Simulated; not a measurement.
# CH2, PBE: a self-consistent calculation at fixed positions

Program: an electronic-structure code (development build), plane waves with its own PAW datasets. The system is an isolated atom, molecule or cluster in a periodic box.

## Input

Lengths are in Å, energies in eV and positions fractional. Keys for the starting density, mixing and convergence are left out.

```yaml
crystal:
  lattice:
    - [8.396819, 0.0, 0.0]
    - [0.0, 9.547462, 0.0]
    - [0.0, 0.0, 8.920288]
  atoms:
    - { symbol: C, position: [0.531264843, 0.511470481, 0.534029608], spin: 2.0 }
    - { symbol: H, position: [0.466070848, 0.586414544, 0.465970392] }
    - { symbol: H, position: [0.533929152, 0.413585456, 0.476562655] }
kpoints:
  mp_grid: { grid: [1, 1, 1], shift: [0.0, 0.0, 0.0] }
magnetization:
  spin_polarized: true
scf:
  occupations: { method: fermi_dirac }
hamiltonian:
  pseudopotentials: { kind: paw }
  xc: pbe
basis:
  ecutwfc: 420
```

## Result

- Free energy: -278.4193 eV per cell, -92.8064 eV per atom (its zero depends on the PAW datasets)
- Energy extrapolated to zero smearing: -278.4191 eV per cell
- Valence electrons: 6
- k-points at the start of the run: 1
- Spin: collinear
- Total spin moment of the cell: about 2.0 μB

Electrons near each atom are the smooth valence density's integral over a sphere (radii in Å: C 1.06, H 0.66). The spheres may overlap, only waves up to 11 Å⁻¹ are summed, and the values aren't ionic charges. The spin moments are the program's own, from other spheres that don't overlap.

| Atom | Electrons | Spin moment, μB |
|---|---|---|
| C 1 | 3.79 | 0.34 |
| H 2 | 0.86 | 0.01 |
| H 3 | 0.89 | 0.01 |

Long-wave Fourier components of the smooth valence density, as its integral over the cell times exp(-iG·r), in electrons:

| h k l | d, Å | Re | Im |
|---|---|---|---|
| 0 1 0 | 9.547 | -5.41 | 0.28 |
| 0 0 1 | 8.920 | -5.51 | 0.53 |
| 1 0 0 | 8.397 | -5.45 | 0.75 |
| 0 1 1 | 6.518 | 4.96 | -0.77 |
| 0 1 -1 | 6.518 | 5.00 | 0.26 |
| 1 1 0 | 6.305 | 5.04 | -0.96 |
| 1 -1 0 | 6.305 | 4.81 | -0.45 |
| 1 0 1 | 6.114 | 4.89 | -1.16 |
| 1 0 -1 | 6.114 | 5.15 | -0.22 |
| 1 1 1 | 5.149 | -4.51 | 1.30 |
| 1 1 -1 | 5.149 | -4.79 | 0.45 |
| 1 -1 1 | 5.149 | -4.32 | 0.91 |
| 1 -1 -1 | 5.149 | -4.53 | -0.08 |
| 0 2 0 | 4.774 | 3.97 | -0.46 |

This state isn't known to be the ground state.
